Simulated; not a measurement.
# LaCoO3, r2SCAN: a self-consistent calculation at fixed positions

Program: an electronic-structure code (development build), plane waves with its own PAW datasets. The cell is a known structure type with other elements put in, at an estimated volume. It was generated, and needn't be a real material.

## Input

Lengths are in Å, energies in eV and positions fractional. Keys for the starting density, mixing and convergence are left out.

```yaml
crystal:
  lattice:
    - [3.838315, 0.0, 0.0]
    - [0.0, 3.838315, 0.0]
    - [0.0, 0.0, 3.838315]
  atoms:
    - { symbol: La, position: [0.0, 0.0, 0.0] }
    - { symbol: Co, position: [0.5, 0.5, 0.5] }
    - { symbol: O, position: [0.5, 0.5, 0.0] }
    - { symbol: O, position: [0.0, 0.5, 0.5] }
    - { symbol: O, position: [0.5, 0.0, 0.5] }
kpoints:
  mp_grid: { grid: [5, 5, 5], shift: [0.0, 0.0, 0.0] }
magnetization:
  spin_polarized: false
scf:
  occupations: { method: fermi_dirac }
  lower_state_search: "off"
hamiltonian:
  pseudopotentials: { kind: paw }
  xc: r2scan
basis:
  ecutwfc: 500
```

## Result

- Free energy: -13106.6842 eV per cell, -2621.3368 eV per atom (its zero depends on the PAW datasets)
- Energy extrapolated to zero smearing: -13106.6625 eV per cell
- Valence electrons: 46
- k-points at the start of the run: 10
- Spin: not polarised

Electrons near each atom are the smooth valence density's integral over a sphere (radii in Å: La 1.40, Co 1.39, O 0.95). The spheres may overlap, only waves up to 11 Å⁻¹ are summed, and the values aren't ionic charges.

| Atom | Electrons |
|---|---|
| La 1 | 8.02 |
| Co 2 | 17.78 |
| O 3 | 5.74 |
| O 4 | 5.74 |
| O 5 | 5.74 |

Long-wave Fourier components of the smooth valence density, as its integral over the cell times exp(-iG·r), in electrons:

| h k l | d, Å | Re | Im |
|---|---|---|---|
| 0 0 1 | 3.838 | -13.2 | 0.00 |
| 0 1 0 | 3.838 | -13.2 | 0.00 |
| 1 0 0 | 3.838 | -13.2 | 0.00 |
| 0 1 1 | 2.714 | 10.9 | 0.00 |
| 0 1 -1 | 2.714 | 10.9 | 0.00 |
| 1 0 1 | 2.714 | 10.9 | 0.00 |
| 1 0 -1 | 2.714 | 10.9 | 0.00 |
| 1 1 0 | 2.714 | 10.9 | 0.00 |
| 1 -1 0 | 2.714 | 10.9 | 0.00 |
| 1 1 1 | 2.216 | 2.07 | 0.00 |
| 1 1 -1 | 2.216 | 2.07 | 0.00 |
| 1 -1 1 | 2.216 | 2.07 | 0.00 |
| 1 -1 -1 | 2.216 | 2.07 | 0.00 |
| 0 0 2 | 1.919 | 18.9 | 0.00 |

This state isn't known to be the ground state.
